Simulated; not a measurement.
# Rh4Sb4S4, a composed functional: a self-consistent calculation at fixed positions

Program: an electronic-structure code (development build), plane waves with its own PAW datasets. The cell is a known structure type with other elements put in, at an estimated volume. It was generated, and needn't be a real material.

## Input

Lengths are in Å, energies in eV and positions fractional. Keys for the starting density, mixing and convergence are left out.

```yaml
crystal:
  lattice:
    - [6.113837, 0.0, 0.0]
    - [0.0, 6.022435, 0.0]
    - [2.303139, 0.0, 5.663445]
  atoms:
    - { symbol: Rh, position: [0.7, 0.015, 0.3] }
    - { symbol: Rh, position: [0.3, 0.515, 0.2] }
    - { symbol: Rh, position: [0.3, 0.985, 0.7] }
    - { symbol: Rh, position: [0.7, 0.485, 0.8] }
    - { symbol: Sb, position: [0.148, 0.13, 0.132] }
    - { symbol: Sb, position: [0.852, 0.63, 0.368] }
    - { symbol: Sb, position: [0.852, 0.87, 0.868] }
    - { symbol: Sb, position: [0.148, 0.37, 0.632] }
    - { symbol: S, position: [0.645, 0.144, 0.667] }
    - { symbol: S, position: [0.355, 0.644, 0.833] }
    - { symbol: S, position: [0.355, 0.856, 0.333] }
    - { symbol: S, position: [0.645, 0.356, 0.167] }
kpoints:
  mp_grid: { grid: [3, 3, 3], shift: [0.5, 0.5, 0.5] }
magnetization:
  spin_polarized: false
scf:
  occupations: { method: gaussian, width: 0.015 }
  lower_state_search: "off"
hamiltonian:
  pseudopotentials: { kind: paw }
  xc: { exchange: r2scan, correlation: pbesol }
basis:
  ecutwfc: 500
```

## Result

- Free energy: -55364.8445 eV per cell, -4613.7370 eV per atom (its zero depends on the PAW datasets)
- Energy extrapolated to zero smearing: -55364.8443 eV per cell
- Valence electrons: 152
- k-points at the start of the run: 10
- Spin: not polarised

Electrons near each atom are the smooth valence density's integral over a sphere (radii in Å: Rh 1.40, Sb 1.40, S 1.32). The spheres may overlap, only waves up to 11 Å⁻¹ are summed, and the values aren't ionic charges.

| Atom | Electrons |
|---|---|
| Rh 1 | 16.87 |
| Rh 2 | 16.87 |
| Rh 3 | 16.87 |
| Rh 4 | 16.87 |
| Sb 5 | 13.21 |
| Sb 6 | 13.21 |
| Sb 7 | 13.21 |
| Sb 8 | 13.21 |
| S 9 | 5.74 |
| S 10 | 5.74 |
| S 11 | 5.74 |
| S 12 | 5.74 |

Long-wave Fourier components of the smooth valence density, as the integral over the cell of the density times exp(-iG·r), in electrons:

| h k l | d, Å | Re | Im |
|---|---|---|---|
| 1 0 0 | 5.663 | 0.18 | 0.00 |
| 0 1 1 | 4.126 | -0.59 | 0.00 |
| 0 1 -1 | 4.126 | -0.59 | 0.00 |
| 1 1 0 | 4.126 | -11.4 | 0.00 |
| 1 -1 0 | 4.126 | 11.4 | 0.00 |
| 1 1 1 | 3.880 | 42.1 | 0.00 |
| 1 -1 1 | 3.880 | 42.1 | 0.00 |
| 1 0 2 | 3.030 | -33.2 | 0.00 |
| 0 2 0 | 3.011 | 37.8 | 0.00 |
| 1 1 -1 | 2.969 | -4.35 | 0.00 |
| 1 -1 -1 | 2.969 | -4.35 | 0.00 |
| 0 0 2 | 2.832 | -41.0 | 0.00 |
| 2 0 0 | 2.832 | -45.2 | 0.00 |
| 1 1 2 | 2.707 | -15.0 | 0.00 |

This state isn't known to be the ground state.
